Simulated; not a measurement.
# MnN, a composed functional: a self-consistent calculation at fixed positions

Program: an electronic-structure code (development build), plane waves with its own PAW datasets. The cell is a known structure type with other elements put in, at an estimated volume. It was generated, and needn't be a real material.

## Input

Lengths are in Å, energies in eV and positions fractional. Keys for the starting density, mixing and convergence are left out.

```yaml
crystal:
  lattice:
    - [0.0, 2.277328, 2.277328]
    - [2.277328, 0.0, 2.277328]
    - [2.277328, 2.277328, 0.0]
  atoms:
    - { symbol: Mn, position: [0.0, 0.0, 0.0] }
    - { symbol: "N", position: [0.5, 0.5, 0.5] }
kpoints:
  mp_grid: { grid: [7, 7, 7], shift: [0.0, 0.0, 0.0] }
magnetization:
  spin_polarized: false
scf:
  occupations: { method: fermi_dirac }
  lower_state_search: "off"
hamiltonian:
  pseudopotentials: { kind: paw }
  xc: { exchange: r2scan, correlation: pbesol }
basis:
  ecutwfc: 500
```

## Result

- Free energy: -4291.6036 eV per cell, -2145.8018 eV per atom (its zero depends on the PAW datasets)
- Energy extrapolated to zero smearing: -4291.5065 eV per cell
- Valence electrons: 20
- k-points at the start of the run: 20
- Spin: not polarised

Electrons near each atom are the smooth valence density's integral over a sphere (radii in Å: Mn 1.40, N 1.02). The spheres may overlap, only waves up to 11 Å⁻¹ are summed, and the values aren't ionic charges.

| Atom | Electrons |
|---|---|
| Mn 1 | 14.13 |
| N 2 | 4.68 |

Long-wave Fourier components of the smooth valence density, as its integral over the cell times exp(-iG·r), in electrons:

| h k l | d, Å | Re | Im |
|---|---|---|---|
| 0 0 1 | 2.630 | 6.47 | 0.00 |
| 0 1 0 | 2.630 | 6.47 | 0.00 |
| 1 0 0 | 2.630 | 6.47 | 0.00 |
| 1 1 1 | 2.630 | 6.47 | 0.00 |
| 0 1 1 | 2.277 | 10.9 | 0.00 |
| 1 0 1 | 2.277 | 10.9 | 0.00 |
| 1 1 0 | 2.277 | 10.9 | 0.00 |
| 0 1 -1 | 1.610 | 7.02 | 0.00 |
| 1 0 -1 | 1.610 | 7.02 | 0.00 |
| 1 1 2 | 1.610 | 7.02 | 0.00 |
| 1 -1 0 | 1.610 | 7.02 | 0.00 |
| 1 2 1 | 1.610 | 7.02 | 0.00 |
| 2 1 1 | 1.610 | 7.02 | 0.00 |
| 0 1 2 | 1.373 | 3.80 | 0.00 |

This state isn't known to be the ground state.
